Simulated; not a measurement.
# CoCa7O8, r2SCAN +U: a self-consistent calculation at fixed positions

Program: an electronic-structure code (development build), plane waves with its own PAW datasets. The cell is a crystal's, with a point defect. It was generated, and needn't be a real material.

## Input

Lengths are in Å, energies in eV and positions fractional. Keys for the starting density, mixing and convergence are left out.

```yaml
crystal:
  lattice:
    - [0.0, 4.79965507, 4.79965507]
    - [4.79965507, 0.0, 4.79965507]
    - [4.79965507, 4.79965507, 0.0]
  atoms:
    - { symbol: Co, position: [0.0, 0.0, 0.0], spin: 3.0 }
    - { symbol: Ca, position: [0.0, 0.0, 0.5] }
    - { symbol: Ca, position: [0.0, 0.5, 0.0] }
    - { symbol: Ca, position: [0.0, 0.5, 0.5] }
    - { symbol: Ca, position: [0.5, 0.0, 0.0] }
    - { symbol: Ca, position: [0.5, 0.0, 0.5] }
    - { symbol: Ca, position: [0.5, 0.5, 0.0] }
    - { symbol: Ca, position: [0.5, 0.5, 0.5] }
    - { symbol: O, position: [0.25, 0.25, 0.25] }
    - { symbol: O, position: [0.262608381, 0.262608381, 0.737391619] }
    - { symbol: O, position: [0.262608381, 0.737391619, 0.262608381] }
    - { symbol: O, position: [0.262608381, 0.737391619, 0.737391619] }
    - { symbol: O, position: [0.737391619, 0.262608381, 0.262608381] }
    - { symbol: O, position: [0.737391619, 0.262608381, 0.737391619] }
    - { symbol: O, position: [0.737391619, 0.737391619, 0.262608381] }
    - { symbol: O, position: [0.75, 0.75, 0.75] }
kpoints:
  mp_grid: { grid: [3, 3, 3], shift: [0.0, 0.0, 0.0] }
magnetization:
  spin_polarized: true
scf:
  occupations: { method: fermi_dirac }
hamiltonian:
  pseudopotentials: { kind: paw }
  xc: r2scan
  hubbard:
    projectors: all-electron-ortho-atomic
    sites: [{ species: Co, l: d, u_eff: 2.16 }]
basis:
  ecutwfc: 500
```

## Result

- Free energy: -22456.3447 eV per cell, -1403.5215 eV per atom (its zero depends on the PAW datasets)
- Energy extrapolated to zero smearing: -22456.3447 eV per cell
- Valence electrons: 135
- k-points at the start of the run: 14 (the crystal's symmetry wasn't imposed)
- Spin: collinear
- Total spin moment of the cell: about 3.0 μB

Electrons near each atom are the smooth valence density's integral over a sphere (radii in Å: Co 1.39, Ca 1.40, O 0.95). The spheres may overlap, only waves up to 11 Å⁻¹ are summed, and the values aren't ionic charges. The spin moments are the program's own, from other spheres that don't overlap.

| Atom | Electrons | Spin moment, μB |
|---|---|---|
| Co 1 | 15.58 | 2.73 |
| Ca 2 | 8.62 | 0.00 |
| Ca 3 | 8.62 | 0.00 |
| Ca 4 | 8.62 | 0.00 |
| Ca 5 | 8.62 | 0.00 |
| Ca 6 | 8.62 | 0.00 |
| Ca 7 | 8.62 | 0.00 |
| Ca 8 | 8.86 | 0.01 |
| O 9 | 5.70 | 0.00 |
| O 10 | 5.67 | 0.04 |
| O 11 | 5.67 | 0.04 |
| O 12 | 5.67 | 0.04 |
| O 13 | 5.67 | 0.04 |
| O 14 | 5.67 | 0.04 |
| O 15 | 5.67 | 0.04 |
| O 16 | 5.70 | 0.00 |

Eigenvalues of the Hubbard occupation matrices (spin up; spin down):

- Co 1 3d: 1.00 1.00 1.00 1.00 1.00; 0.03 0.11 0.11 1.00 1.00

Long-wave Fourier components of the smooth valence density, as its integral over the cell times exp(-iG·r), in electrons:

| h k l | d, Å | Re | Im |
|---|---|---|---|
| 0 0 1 | 5.542 | 4.31 | 0.00 |
| 0 1 0 | 5.542 | 4.32 | 0.00 |
| 1 0 0 | 5.542 | 4.31 | 0.00 |
| 1 1 1 | 5.542 | 4.31 | 0.00 |
| 0 1 1 | 4.800 | 7.15 | 0.00 |
| 1 0 1 | 4.800 | 7.15 | 0.00 |
| 1 1 0 | 4.800 | 7.15 | 0.00 |
| 0 1 -1 | 3.394 | 7.16 | 0.00 |
| 1 0 -1 | 3.394 | 7.13 | 0.00 |
| 1 1 2 | 3.394 | 7.13 | 0.00 |
| 1 2 1 | 3.394 | 7.16 | 0.00 |
| 1 -1 0 | 3.394 | 7.16 | 0.00 |
| 2 1 1 | 3.394 | 7.13 | 0.00 |
| 0 1 2 | 2.894 | 7.34 | 0.00 |

This state isn't known to be the ground state.
